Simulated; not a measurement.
# Te2Pb2, r2SCAN0: a self-consistent calculation at fixed positions

Program: an electronic-structure code (development build), plane waves with its own PAW datasets. The cell is strained, with displaced atoms. It was generated, and needn't be a real material.

## Input

Lengths are in Å, energies in eV and positions fractional. Keys for the starting density, mixing and convergence are left out.

```yaml
crystal:
  lattice:
    - [-3.256163, 6.442501, 3.260142]
    - [3.210717, 0.000829, 3.213038]
    - [3.189538, 3.176934, 0.022008]
  atoms:
    - { symbol: Te, position: [0.243306, 0.749396, 0.500893] }
    - { symbol: Te, position: [0.748613, 0.241251, 0.505091] }
    - { symbol: Pb, position: [0.001786, 0.002435, 0.015025] }
    - { symbol: Pb, position: [0.497562, 0.51255, 0.992262] }
kpoints:
  mp_grid: { grid: [2, 3, 3], shift: [0, 0, 0] }
magnetization:
  spin_polarized: false
scf:
  occupations: { method: fermi_dirac }
hamiltonian:
  pseudopotentials: { kind: paw }
  xc: r2scan0
basis:
  ecutwfc: 500
```

## Result

The hybrid ran on the mesh above. Its free energy and density were then corrected to a 3×5×5 mesh, by adding the change that an r2SCAN run showed between the two meshes.

- Free energy: -37828.1786 eV per cell, -9457.0447 eV per atom (its zero depends on the PAW datasets)
- Valence electrons: 60
- k-points at the start of the run: 10
- Spin: not polarised

Electrons near each atom are the smooth valence density's integral over a sphere (radii in Å: Te 1.40, Pb 1.40). The spheres may overlap, only waves up to 11 Å⁻¹ are summed, and the values aren't ionic charges.

| Atom | Electrons |
|---|---|
| Te 1 | 14.16 |
| Te 2 | 14.15 |
| Pb 3 | 11.87 |
| Pb 4 | 11.85 |

Long-wave Fourier components of the smooth valence density, as its integral over the cell times exp(-iG·r), in electrons:

| h k l | d, Å | Re | Im |
|---|---|---|---|
| 1 0 0 | 7.479 | 0.49 | -0.31 |
| 0 1 0 | 3.863 | 0.61 | 0.59 |
| 0 1 1 | 3.862 | -0.33 | -0.72 |
| 1 0 1 | 3.832 | -0.70 | -1.54 |
| 2 0 0 | 3.739 | -4.23 | -1.06 |
| 1 1 1 | 3.704 | -4.28 | -2.01 |
| 1 -1 0 | 3.703 | -4.25 | 0.96 |
| 0 0 1 | 3.670 | -4.25 | 0.01 |
| 1 1 0 | 3.214 | 35.8 | 0.39 |
| 1 -1 -1 | 3.211 | 35.8 | 1.43 |
| 2 0 1 | 3.198 | 35.6 | 0.35 |
| 2 1 1 | 2.956 | -0.45 | -0.99 |
| 2 -1 0 | 2.954 | -1.04 | -0.88 |
| 1 0 -1 | 2.935 | -0.08 | 0.84 |

This state isn't known to be the ground state.
